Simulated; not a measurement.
# Ho4Ge8Ir4, r2SCAN: a self-consistent calculation at fixed positions

Program: an electronic-structure code (development build), plane waves with its own PAW datasets. The cell is a slab in vacuum. It was generated, and needn't be a real material.

## Input

Lengths are in Å, energies in eV and positions fractional. Keys for the starting density, mixing and convergence are left out.

```yaml
crystal:
  lattice:
    - [4.212704, 0.0, 0.0]
    - [-0.216152, -9.111941, 0.0]
    - [0.0, 0.0, 24.1820269]
  atoms:
    - { symbol: Ho, position: [0.39268, 0.778215, 0.62810174] }
    - { symbol: Ho, position: [0.453252, 0.285546, 0.64849928] }
    - { symbol: Ge, position: [0.471929, 0.025702, 0.35150073] }
    - { symbol: Ge, position: [0.963784, 0.533163, 0.58715127] }
    - { symbol: Ge, position: [0.498323, 0.560583, 0.35346422] }
    - { symbol: Ge, position: [0.971781, 0.028687, 0.60101227] }
    - { symbol: Ho, position: [0.997225, 0.5636, 0.45436333] }
    - { symbol: Ho, position: [0.486094, 0.042912, 0.49170434] }
    - { symbol: Ge, position: [0.473509, 0.384545, 0.49938604] }
    - { symbol: Ge, position: [0.975314, 0.884917, 0.43505268] }
    - { symbol: Ge, position: [0.926153, 0.211783, 0.43968906] }
    - { symbol: Ge, position: [0.501505, 0.692334, 0.50255888] }
    - { symbol: Ir, position: [0.435889, 0.264481, 0.39310653] }
    - { symbol: Ir, position: [0.970496, 0.754379, 0.5419149] }
    - { symbol: Ir, position: [0.987152, 0.322241, 0.53093538] }
    - { symbol: Ir, position: [0.460158, 0.785402, 0.40047323] }
kpoints:
  mp_grid: { grid: [4, 2, 1], shift: [0.0, 0.5, 0.0] }
magnetization:
  spin_polarized: false
scf:
  occupations: { method: fermi_dirac, width: 0.1222 }
hamiltonian:
  pseudopotentials: { kind: paw }
  xc: r2scan
efield:
  axis: 3
  dipole_correction: true
basis:
  ecutwfc: 500
```

## Result

- Free energy: -127532.5807 eV per cell, -7970.7863 eV per atom (its zero depends on the PAW datasets)
- Energy extrapolated to zero smearing: -127531.4873 eV per cell
- Valence electrons: 264
- k-points at the start of the run: 4
- Spin: not polarised

Electrons near each atom are the smooth valence density's integral over a sphere (radii in Å: Ho 1.40, Ge 1.40, Ir 1.40). The spheres may overlap, only waves up to 11 Å⁻¹ are summed, and the values aren't ionic charges.

| Atom | Electrons |
|---|---|
| Ho 1 | 18.91 |
| Ho 2 | 18.74 |
| Ge 3 | 12.86 |
| Ge 4 | 13.29 |
| Ge 5 | 12.80 |
| Ge 6 | 12.73 |
| Ho 7 | 19.19 |
| Ho 8 | 18.94 |
| Ge 9 | 13.47 |
| Ge 10 | 13.23 |
| Ge 11 | 13.36 |
| Ge 12 | 13.55 |
| Ir 13 | 15.99 |
| Ir 14 | 16.39 |
| Ir 15 | 16.36 |
| Ir 16 | 16.22 |

Long-wave Fourier components of the smooth valence density, as the integral over the cell of the density times exp(-iG·r), in electrons:

| h k l | d, Å | Re | Im |
|---|---|---|---|
| 0 0 1 | 24.182 | -220 | -5.27 |
| 0 0 2 | 12.091 | 118 | 10.5 |
| 0 1 0 | 9.112 | -5.15 | 6.56 |
| 0 1 1 | 8.527 | 7.93 | -11.4 |
| 0 1 -1 | 8.527 | 4.26 | -3.39 |
| 0 0 3 | 8.061 | -18.4 | -14.9 |
| 0 1 2 | 7.277 | -7.47 | 13.9 |
| 0 1 -2 | 7.277 | -9.53 | 1.58 |
| 0 0 4 | 6.045 | -29.2 | 17.7 |
| 0 1 3 | 6.037 | 3.80 | -10.1 |
| 0 1 -3 | 6.037 | 18.5 | 2.66 |
| 0 1 4 | 5.038 | -1.64 | 1.22 |
| 0 1 -4 | 5.038 | -23.2 | -11.2 |
| 0 0 5 | 4.836 | 19.1 | -18.0 |

This state isn't known to be the ground state. Spin polarisation was switched off, and a magnetic state may lie much lower.
